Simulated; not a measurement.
# InTi, PBE: a self-consistent calculation at fixed positions

Program: an electronic-structure code (development build), plane waves with its own PAW datasets. The cell is a known structure type with other elements put in, then strained and with its atoms displaced. It was generated, and needn't be a real material.

## Input

Lengths are in Å, energies in eV and positions fractional. Keys for the starting density, mixing and convergence are left out.

```yaml
crystal:
  lattice:
    - [0.083724, 2.891383, 2.932073]
    - [2.783669, 0.173226, 2.842571]
    - [2.846394, 2.864606, 0.110501]
  atoms:
    - { symbol: In, position: [0.086035, 0.070098, 0.867672] }
    - { symbol: Ti, position: [0.488081, 0.527311, 0.508908] }
kpoints:
  mp_grid: { grid: [6, 6, 6], shift: [0.5, 0.0, 0.0] }
magnetization:
  spin_polarized: false
scf:
  occupations: { method: fermi_dirac }
  lower_state_search: "off"
hamiltonian:
  pseudopotentials: { kind: paw }
  xc: pbe
basis:
  ecutwfc: 420
```

## Result

- Free energy: -8096.1153 eV per cell, -4048.0576 eV per atom (its zero depends on the PAW datasets)
- Energy extrapolated to zero smearing: -8096.0756 eV per cell
- Valence electrons: 25
- k-points at the start of the run: 108
- Spin: not polarised

Electrons near each atom are the smooth valence density's integral over a sphere (radii in Å: In 1.40, Ti 1.40). The spheres may overlap, only waves up to 11 Å⁻¹ are summed, and the values aren't ionic charges.

| Atom | Electrons |
|---|---|
| In 1 | 11.77 |
| Ti 2 | 10.83 |

Long-wave Fourier components of the smooth valence density, as its integral over the cell times exp(-iG·r), in electrons:

| h k l | d, Å | Re | Im |
|---|---|---|---|
| 1 1 1 | 3.372 | 0.40 | -0.03 |
| 1 0 0 | 3.239 | -0.75 | -4.76 |
| 0 0 1 | 3.202 | -2.24 | 6.38 |
| 0 1 0 | 3.105 | -0.28 | -2.06 |
| 1 1 0 | 2.827 | 10.8 | -6.58 |
| 1 0 1 | 2.783 | 13.5 | 2.15 |
| 0 1 1 | 2.770 | 13.0 | 1.14 |
| 2 1 1 | 2.057 | 8.79 | -3.50 |
| 1 1 2 | 2.017 | 8.51 | 1.97 |
| 1 2 1 | 1.983 | 8.40 | -4.10 |
| 1 0 -1 | 1.974 | 5.66 | -3.89 |
| 0 1 -1 | 1.917 | 5.91 | -4.76 |
| 1 -1 0 | 1.914 | 8.86 | 0.68 |
| 2 2 1 | 1.744 | -2.28 | -2.35 |

This state isn't known to be the ground state.
